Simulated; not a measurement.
# SmNi5, PBE: a self-consistent calculation at fixed positions

Program: an electronic-structure code (development build), plane waves with its own PAW datasets. The cell is a known structure type with other elements put in, then strained and with its atoms displaced. It was generated, and needn't be a real material.

## Input

Lengths are in Å, energies in eV and positions fractional. Keys for the starting density, mixing and convergence are left out.

```yaml
crystal:
  lattice:
    - [2.475328, 4.278222, -0.003397]
    - [-2.476769, 4.279054, -0.006934]
    - [0.002866, -0.004833, 4.004831]
  atoms:
    - { symbol: Sm, position: [0.973068, 0.022126, 0.000501] }
    - { symbol: Ni, position: [0.518918, 0.483134, 0.502399] }
    - { symbol: Ni, position: [0.494868, 0.980461, 0.48553] }
    - { symbol: Ni, position: [0.998772, 0.489908, 0.480722] }
    - { symbol: Ni, position: [0.332646, 0.323421, 0.985584] }
    - { symbol: Ni, position: [0.66326, 0.642689, 0.999997] }
kpoints:
  mp_grid: { grid: [4, 4, 5], shift: [0.5, 0.0, 0.5] }
magnetization:
  spin_polarized: false
scf:
  occupations: { method: fermi_dirac }
  lower_state_search: "off"
hamiltonian:
  pseudopotentials: { kind: paw }
  xc: pbe
basis:
  ecutwfc: 420
```

## Result

- Free energy: -37440.2722 eV per cell, -6240.0454 eV per atom (its zero depends on the PAW datasets)
- Energy extrapolated to zero smearing: -37439.7786 eV per cell
- Valence electrons: 106
- k-points at the start of the run: 40
- Spin: not polarised

Electrons near each atom are the smooth valence density's integral over a sphere (radii in Å: Sm 1.40, Ni 1.38). The spheres may overlap, only waves up to 11 Å⁻¹ are summed, and the values aren't ionic charges.

| Atom | Electrons |
|---|---|
| Sm 1 | 13.79 |
| Ni 2 | 17.86 |
| Ni 3 | 17.80 |
| Ni 4 | 17.82 |
| Ni 5 | 17.82 |
| Ni 6 | 17.88 |

Long-wave Fourier components of the smooth valence density, as its integral over the cell times exp(-iG·r), in electrons:

| h k l | d, Å | Re | Im |
|---|---|---|---|
| 0 1 0 | 4.287 | -20.9 | -4.11 |
| 1 0 0 | 4.285 | -20.0 | 3.20 |
| 1 1 0 | 4.279 | -17.9 | -5.05 |
| 0 0 1 | 4.005 | -4.13 | -1.66 |
| 0 1 -1 | 2.930 | 6.24 | -1.68 |
| 1 1 -1 | 2.927 | 10.8 | -0.38 |
| 1 0 1 | 2.926 | 9.10 | -1.21 |
| 1 0 -1 | 2.926 | 7.07 | 1.27 |
| 0 1 1 | 2.923 | 8.53 | -2.40 |
| 1 1 1 | 2.920 | 8.11 | 4.28 |
| 1 -1 0 | 2.476 | 18.4 | -1.13 |
| 1 2 0 | 2.472 | 18.7 | 1.86 |
| 2 1 0 | 2.471 | 18.6 | 7.49 |
| 0 2 0 | 2.143 | 28.7 | 2.88 |

This state isn't known to be the ground state.
